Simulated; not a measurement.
# S8Sb4Ag4, r2SCAN: a self-consistent calculation at fixed positions

Program: an electronic-structure code (development build), plane waves with its own PAW datasets. The cell is a known structure type with other elements put in, at an estimated volume. It was generated, and needn't be a real material.

## Input

Lengths are in Å, energies in eV and positions fractional. Keys for the starting density, mixing and convergence are left out.

```yaml
crystal:
  lattice:
    - [6.418937, 0.0, 0.0]
    - [0.0, 8.896852, 0.0]
    - [-1.391461, 0.0, 6.876083]
  atoms:
    - { symbol: S, position: [0.4553, 0.25492, 0.3115] }
    - { symbol: S, position: [0.0447, 0.75492, 0.6885] }
    - { symbol: S, position: [0.5447, 0.74508, 0.6885] }
    - { symbol: S, position: [0.9553, 0.24508, 0.3115] }
    - { symbol: Sb, position: [0.14947, 0.1651, 0.10134] }
    - { symbol: Sb, position: [0.35053, 0.6651, 0.89866] }
    - { symbol: Sb, position: [0.85053, 0.8349, 0.89866] }
    - { symbol: Sb, position: [0.64947, 0.3349, 0.10134] }
    - { symbol: S, position: [0.30223, 0.43377, 0.81179] }
    - { symbol: S, position: [0.19777, 0.93377, 0.18821] }
    - { symbol: S, position: [0.69777, 0.56623, 0.18821] }
    - { symbol: S, position: [0.80223, 0.06623, 0.81179] }
    - { symbol: Ag, position: [0.21232, 0.57375, 0.34437] }
    - { symbol: Ag, position: [0.28768, 0.07375, 0.65563] }
    - { symbol: Ag, position: [0.78768, 0.42625, 0.65563] }
    - { symbol: Ag, position: [0.71232, 0.92625, 0.34437] }
kpoints:
  mp_grid: { grid: [3, 2, 3], shift: [0.5, 0.0, 0.0] }
magnetization:
  spin_polarized: false
scf:
  occupations: { method: fermi_dirac }
  lower_state_search: "off"
hamiltonian:
  pseudopotentials: { kind: paw }
  xc: r2scan
basis:
  ecutwfc: 500
```

## Result

- Free energy: -63651.8960 eV per cell, -3978.2435 eV per atom (its zero depends on the PAW datasets)
- Energy extrapolated to zero smearing: -63651.8689 eV per cell
- Valence electrons: 184
- k-points at the start of the run: 10
- Spin: not polarised

Electrons near each atom are the smooth valence density's integral over a sphere (radii in Å: S 1.32, Sb 1.40, Ag 1.40). The spheres may overlap, only waves up to 11 Å⁻¹ are summed, and the values aren't ionic charges.

| Atom | Electrons |
|---|---|
| S 1 | 5.59 |
| S 2 | 5.59 |
| S 3 | 5.59 |
| S 4 | 5.59 |
| Sb 5 | 13.58 |
| Sb 6 | 13.58 |
| Sb 7 | 13.58 |
| Sb 8 | 13.58 |
| S 9 | 5.52 |
| S 10 | 5.52 |
| S 11 | 5.52 |
| S 12 | 5.52 |
| Ag 13 | 17.69 |
| Ag 14 | 17.69 |
| Ag 15 | 17.69 |
| Ag 16 | 17.69 |

Long-wave Fourier components of the smooth valence density, as the integral over the cell of the density times exp(-iG·r), in electrons:

| h k l | d, Å | Re | Im |
|---|---|---|---|
| 0 0 1 | 6.876 | 3.76 | 0.00 |
| 0 1 1 | 5.441 | -10.9 | 0.00 |
| 0 1 -1 | 5.441 | 10.9 | 0.00 |
| 1 1 0 | 5.137 | 6.83 | 0.00 |
| 1 -1 0 | 5.137 | 6.83 | 0.00 |
| 1 1 -1 | 4.478 | -0.38 | 0.00 |
| 1 -1 -1 | 4.478 | -0.38 | 0.00 |
| 0 2 0 | 4.448 | 10.1 | 0.00 |
| 1 1 1 | 3.829 | 38.5 | 0.00 |
| 1 -1 1 | 3.829 | 38.5 | 0.00 |
| 0 2 1 | 3.735 | -26.6 | 0.00 |
| 0 2 -1 | 3.735 | -26.6 | 0.00 |
| 1 2 0 | 3.632 | -62.6 | 0.00 |
| 1 -2 0 | 3.632 | 62.6 | 0.00 |

This state isn't known to be the ground state.
